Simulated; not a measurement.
# Ho2Cu2As4, PBE +U: a self-consistent calculation at fixed positions

Program: an electronic-structure code (development build), plane waves with its own PAW datasets. The cell matches entry 1536168 of the Crystallography Open Database, at 1.016 times its volume per atom.

## Input

Lengths are in Å, energies in eV and positions fractional. Keys for the starting density, mixing and convergence are left out.

```yaml
crystal:
  lattice:
    - [3.88866513, 0.0, 0.0]
    - [0.0, 3.88866513, 0.0]
    - [0.0, 0.0, 9.85637873]
  atoms:
    - { symbol: Ho, position: [0.25, 0.25, 0.23713], spin: 4.0 }
    - { symbol: Ho, position: [0.75, 0.75, 0.76287], spin: 4.0 }
    - { symbol: Cu, position: [0.75, 0.25, 0.5], spin: 1.0 }
    - { symbol: Cu, position: [0.25, 0.75, 0.5], spin: 1.0 }
    - { symbol: As, position: [0.75, 0.25, 0.0] }
    - { symbol: As, position: [0.25, 0.75, 0.0] }
    - { symbol: As, position: [0.75, 0.75, 0.33768] }
    - { symbol: As, position: [0.25, 0.25, 0.66232] }
kpoints:
  mp_grid: { grid: [5, 5, 2], shift: [0.0, 0.0, 0.0] }
magnetization:
  spin_polarized: true
scf:
  occupations: { method: fermi_dirac }
hamiltonian:
  pseudopotentials: { kind: paw }
  xc: pbe
  hubbard:
    projectors: all-electron-ortho-atomic
    sites:
      - { species: Cu, l: d, u_eff: 1.31 }
      - { species: Ho, l: f, u_eff: 5.96 }
basis:
  ecutwfc: 420
```

## Result

- Free energy: -55318.2006 eV per cell, -6914.7751 eV per atom (its zero depends on the PAW datasets)
- Energy extrapolated to zero smearing: -55318.1628 eV per cell
- Valence electrons: 140
- k-points at the start of the run: 26 (the crystal's symmetry wasn't imposed)
- Spin: collinear
- Total spin moment of the cell: about 8.0 μB

Electrons near each atom are the smooth valence density's integral over a sphere (radii in Å: Ho 1.40, Cu 1.40, As 1.40). The spheres may overlap, only waves up to 11 Å⁻¹ are summed, and the values aren't ionic charges. The spin moments are the program's own, from other spheres that don't overlap.

| Atom | Electrons | Spin moment, μB |
|---|---|---|
| Ho 1 | 18.78 | 4.01 |
| Ho 2 | 18.78 | 4.01 |
| Cu 3 | 18.69 | -0.01 |
| Cu 4 | 18.69 | -0.01 |
| As 5 | 14.06 | -0.01 |
| As 6 | 14.06 | -0.01 |
| As 7 | 14.33 | -0.02 |
| As 8 | 14.33 | -0.02 |

Long-wave Fourier components of the smooth valence density, as its integral over the cell times exp(-iG·r), in electrons:

| h k l | d, Å | Re | Im |
|---|---|---|---|
| 0 0 1 | 9.856 | -20.0 | 0.00 |
| 0 0 2 | 4.928 | 13.9 | 0.00 |
| 0 1 1 | 3.617 | -10.7 | 0.00 |
| 0 1 -1 | 3.617 | 10.7 | 0.00 |
| 1 0 1 | 3.617 | -10.7 | 0.00 |
| 1 0 -1 | 3.617 | 10.7 | 0.00 |
| 0 0 3 | 3.285 | 5.26 | 0.00 |
| 0 1 2 | 3.053 | -22.5 | 0.00 |
| 0 1 -2 | 3.053 | 22.5 | 0.00 |
| 1 0 2 | 3.053 | -22.5 | 0.00 |
| 1 0 -2 | 3.053 | 22.5 | 0.00 |
| 1 1 0 | 2.750 | 2.92 | 0.00 |
| 1 -1 0 | 2.750 | -2.92 | 0.00 |
| 1 1 1 | 2.649 | -1.31 | 0.00 |

This state isn't known to be the ground state. An open f shell has many self-consistent states, and a run often ends in a higher one.
